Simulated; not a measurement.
# Co4O8, a composed functional: a self-consistent calculation at fixed positions

Program: an electronic-structure code (development build), plane waves with its own PAW datasets. The cell is a known structure type with other elements put in, at an estimated volume. It was generated, and needn't be a real material.

## Input

Lengths are in Å, energies in eV and positions fractional. Keys for the starting density, mixing and convergence are left out.

```yaml
crystal:
  lattice:
    - [4.414839, 4.414839, 0.0]
    - [4.414839, -4.414839, 0.0]
    - [0.0, 0.0, 2.989803]
  atoms:
    - { symbol: Co, position: [0.0, 0.0, 0.0], spin: 3.0 }
    - { symbol: Co, position: [0.5, 0.5, 0.0], spin: 3.0 }
    - { symbol: Co, position: [0.0, 0.5, 0.5], spin: 3.0 }
    - { symbol: Co, position: [0.5, 0.0, 0.5], spin: 3.0 }
    - { symbol: O, position: [0.306, 0.0, 0.0], spin: 0.0 }
    - { symbol: O, position: [0.806, 0.5, 0.0], spin: 0.0 }
    - { symbol: O, position: [0.0, 0.194, 0.5], spin: 0.0 }
    - { symbol: O, position: [0.5, 0.694, 0.5], spin: 0.0 }
    - { symbol: O, position: [0.194, 0.5, 0.0], spin: 0.0 }
    - { symbol: O, position: [0.694, 0.0, 0.0], spin: 0.0 }
    - { symbol: O, position: [0.0, 0.806, 0.5], spin: 0.0 }
    - { symbol: O, position: [0.5, 0.306, 0.5], spin: 0.0 }
kpoints:
  mp_grid: { grid: [3, 3, 6], shift: [0.0, 0.0, 0.5] }
magnetization:
  spin_polarized: true
scf:
  occupations: { method: fermi_dirac }
hamiltonian:
  pseudopotentials: { kind: paw }
  xc: { exchange: { rpw86: 0.11, b88: 0.89 }, correlation: lyp }
basis:
  ecutwfc: 420
```

## Result

- Free energy: -25096.2824 eV per cell, -2091.3569 eV per atom (its zero depends on the PAW datasets)
- Energy extrapolated to zero smearing: -25096.1757 eV per cell
- Valence electrons: 116
- k-points at the start of the run: 9
- Spin: collinear
- Total spin moment of the cell: about 4.6 μB

Electrons near each atom are the smooth valence density's integral over a sphere (radii in Å: Co 1.39, O 0.95). The spheres may overlap, only waves up to 11 Å⁻¹ are summed, and the values aren't ionic charges. The spin moments are the program's own, from other spheres that don't overlap.

| Atom | Electrons | Spin moment, μB |
|---|---|---|
| Co 1 | 17.58 | 0.69 |
| Co 2 | 17.58 | 0.69 |
| Co 3 | 17.58 | 0.69 |
| Co 4 | 17.58 | 0.69 |
| O 5 | 5.59 | 0.19 |
| O 6 | 5.59 | 0.19 |
| O 7 | 5.59 | 0.19 |
| O 8 | 5.59 | 0.19 |
| O 9 | 5.59 | 0.19 |
| O 10 | 5.59 | 0.19 |
| O 11 | 5.59 | 0.19 |
| O 12 | 5.59 | 0.19 |

Long-wave Fourier components of the smooth valence density, as the integral over the cell of the density times exp(-iG·r), in electrons:

| h k l | d, Å | Re | Im |
|---|---|---|---|
| 0 2 0 | 3.122 | 54.5 | 0.00 |
| 2 0 0 | 3.122 | 54.5 | 0.00 |
| 1 1 1 | 2.475 | 34.0 | 0.00 |
| 1 1 -1 | 2.475 | 34.0 | 0.00 |
| 1 -1 1 | 2.475 | 34.0 | 0.00 |
| 1 -1 -1 | 2.475 | 34.0 | 0.00 |
| 2 2 0 | 2.207 | 20.7 | 0.00 |
| 2 -2 0 | 2.207 | 20.7 | 0.00 |
| 0 2 1 | 2.159 | 23.2 | 0.00 |
| 0 2 -1 | 2.159 | 23.2 | 0.00 |
| 2 0 1 | 2.159 | -23.2 | 0.00 |
| 2 0 -1 | 2.159 | -23.2 | 0.00 |
| 1 3 0 | 1.974 | -14.4 | 0.00 |
| 1 -3 0 | 1.974 | -14.4 | 0.00 |

This state isn't known to be the ground state.
